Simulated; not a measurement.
# K2CdSe2O6, a composed functional: a self-consistent calculation at fixed positions

Program: an electronic-structure code (development build), plane waves with its own PAW datasets. The cell matches entry 1560327 of the Crystallography Open Database, at 1.035 times its volume per atom.

## Input

Lengths are in Å, energies in eV and positions fractional. Keys for the starting density, mixing and convergence are left out.

```yaml
crystal:
  lattice:
    - [5.762875, 0.0, 0.0]
    - [-2.881438, 4.990797, 0.0]
    - [0.0, -3.327194, 6.388674]
  atoms:
    - { symbol: K, position: [0.80396, 0.60782, 0.41178] }
    - { symbol: K, position: [0.19604, 0.39218, 0.58822] }
    - { symbol: Cd, position: [0.0, 0.0, 0.0] }
    - { symbol: Se, position: [0.624, 0.2479, 0.8719] }
    - { symbol: Se, position: [0.376, 0.7521, 0.1281] }
    - { symbol: O, position: [0.74196, 0.01822, 0.76018] }
    - { symbol: O, position: [0.74196, 0.48392, 0.76018] }
    - { symbol: O, position: [0.27626, 0.01822, 0.76018] }
    - { symbol: O, position: [0.25804, 0.98178, 0.23982] }
    - { symbol: O, position: [0.72374, 0.98178, 0.23982] }
    - { symbol: O, position: [0.25804, 0.51608, 0.23982] }
kpoints:
  mp_grid: { grid: [4, 4, 3], shift: [0.0, 0.5, 0.0] }
magnetization:
  spin_polarized: false
scf:
  occupations: { method: gaussian, width: 0.0338 }
  lower_state_search: "off"
hamiltonian:
  pseudopotentials: { kind: paw }
  xc:
    exchange: { pbe: { weight: 1.0, kappa: 1.232, mu: 0.1852 } }
    correlation: pbe
basis:
  ecutwfc: 420
```

## Result

- Free energy: -25595.7620 eV per cell, -2326.8875 eV per atom (its zero depends on the PAW datasets)
- Energy extrapolated to zero smearing: -25595.7620 eV per cell
- Valence electrons: 106
- k-points at the start of the run: 24
- Spin: not polarised

Electrons near each atom are the smooth valence density's integral over a sphere (radii in Å: K 1.40, Cd 1.40, Se 1.40, O 0.95). The spheres may overlap, only waves up to 11 Å⁻¹ are summed, and the values aren't ionic charges.

| Atom | Electrons |
|---|---|
| K 1 | 7.82 |
| K 2 | 7.82 |
| Cd 3 | 18.60 |
| Se 4 | 16.81 |
| Se 5 | 16.81 |
| O 6 | 5.73 |
| O 7 | 5.73 |
| O 8 | 5.73 |
| O 9 | 5.73 |
| O 10 | 5.73 |
| O 11 | 5.73 |

Long-wave Fourier components of the smooth valence density, as its integral over the cell times exp(-iG·r), in electrons:

| h k l | d, Å | Re | Im |
|---|---|---|---|
| 0 0 1 | 6.389 | 27.0 | 0.00 |
| 1 -1 0 | 4.830 | -0.42 | 0.00 |
| 0 1 -1 | 4.830 | -0.41 | 0.00 |
| 1 0 0 | 4.830 | -0.41 | 0.00 |
| 0 1 0 | 4.426 | 16.9 | 0.00 |
| 1 0 -1 | 4.426 | 16.9 | 0.00 |
| 1 -1 1 | 4.426 | 16.9 | 0.00 |
| 1 -1 -1 | 3.456 | -15.8 | 0.00 |
| 0 1 -2 | 3.456 | -15.8 | 0.00 |
| 1 0 1 | 3.456 | -15.8 | 0.00 |
| 0 0 2 | 3.194 | -9.60 | 0.00 |
| 0 1 1 | 3.040 | 42.6 | 0.00 |
| 1 0 -2 | 3.040 | 42.6 | 0.00 |
| 1 -1 2 | 3.040 | 42.6 | 0.00 |

This state isn't known to be the ground state.
